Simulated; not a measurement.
# Mn4Mo2C4, PBE: a self-consistent calculation at fixed positions

Program: an electronic-structure code (development build), plane waves with its own PAW datasets. The cell is a known structure type with other elements put in, then strained and with its atoms displaced. It was generated, and needn't be a real material.

## Input

Lengths are in Å, energies in eV and positions fractional. Keys for the starting density, mixing and convergence are left out.

```yaml
crystal:
  lattice:
    - [2.957878, -0.008801, -0.004805]
    - [1.493253, -4.836093, -0.125207]
    - [0.011783, -0.18516, -7.313021]
  atoms:
    - { symbol: Mn, position: [0.137287, 0.700278, 0.923706] }
    - { symbol: Mn, position: [0.862949, 0.274083, 0.430246] }
    - { symbol: Mn, position: [0.839993, 0.279972, 0.089761] }
    - { symbol: Mn, position: [0.151505, 0.710727, 0.570877] }
    - { symbol: Mo, position: [0.423326, 0.194082, 0.75514] }
    - { symbol: Mo, position: [0.577094, 0.822877, 0.248861] }
    - { symbol: C, position: [0.738626, 0.487363, 0.754801] }
    - { symbol: C, position: [0.234871, 0.511039, 0.242447] }
    - { symbol: C, position: [0.495589, 0.01255, 0.992364] }
    - { symbol: C, position: [0.484717, 0.016036, 0.497751] }
kpoints:
  mp_grid: { grid: [6, 4, 3], shift: [0.0, 0.5, 0.5] }
magnetization:
  spin_polarized: false
scf:
  occupations: { method: fermi_dirac }
  lower_state_search: "off"
hamiltonian:
  pseudopotentials: { kind: paw }
  xc: pbe
basis:
  ecutwfc: 420
```

## Result

- Free energy: -26508.4821 eV per cell, -2650.8482 eV per atom (its zero depends on the PAW datasets)
- Energy extrapolated to zero smearing: -26508.2558 eV per cell
- Valence electrons: 104
- k-points at the start of the run: 36
- Spin: not polarised

Electrons near each atom are the smooth valence density's integral over a sphere (radii in Å: Mn 1.40, Mo 1.40, C 1.06). The spheres may overlap, only waves up to 11 Å⁻¹ are summed, and the values aren't ionic charges.

| Atom | Electrons |
|---|---|
| Mn 1 | 14.80 |
| Mn 2 | 15.09 |
| Mn 3 | 14.96 |
| Mn 4 | 14.83 |
| Mo 5 | 13.41 |
| Mo 6 | 13.15 |
| C 7 | 3.89 |
| C 8 | 3.79 |
| C 9 | 4.11 |
| C 10 | 4.05 |

Long-wave Fourier components of the smooth valence density, as its integral over the cell times exp(-iG·r), in electrons:

| h k l | d, Å | Re | Im |
|---|---|---|---|
| 0 0 1 | 7.306 | -0.28 | -0.81 |
| 0 1 0 | 4.827 | -2.82 | -1.72 |
| 0 1 1 | 4.125 | -4.14 | -1.66 |
| 0 1 -1 | 3.937 | 2.34 | 2.11 |
| 0 0 2 | 3.653 | 7.92 | -0.36 |
| 0 1 2 | 2.987 | -3.00 | 1.41 |
| 0 1 -2 | 2.844 | -1.13 | 0.55 |
| 1 1 0 | 2.833 | 10.3 | 2.49 |
| 1 0 0 | 2.824 | 7.10 | 0.05 |
| 1 1 1 | 2.657 | -19.1 | 1.32 |
| 1 0 -1 | 2.644 | -17.4 | 1.46 |
| 1 1 -1 | 2.625 | 16.7 | 2.62 |
| 1 0 1 | 2.623 | 15.2 | 0.32 |
| 0 0 3 | 2.435 | -5.43 | 0.22 |

This state isn't known to be the ground state.
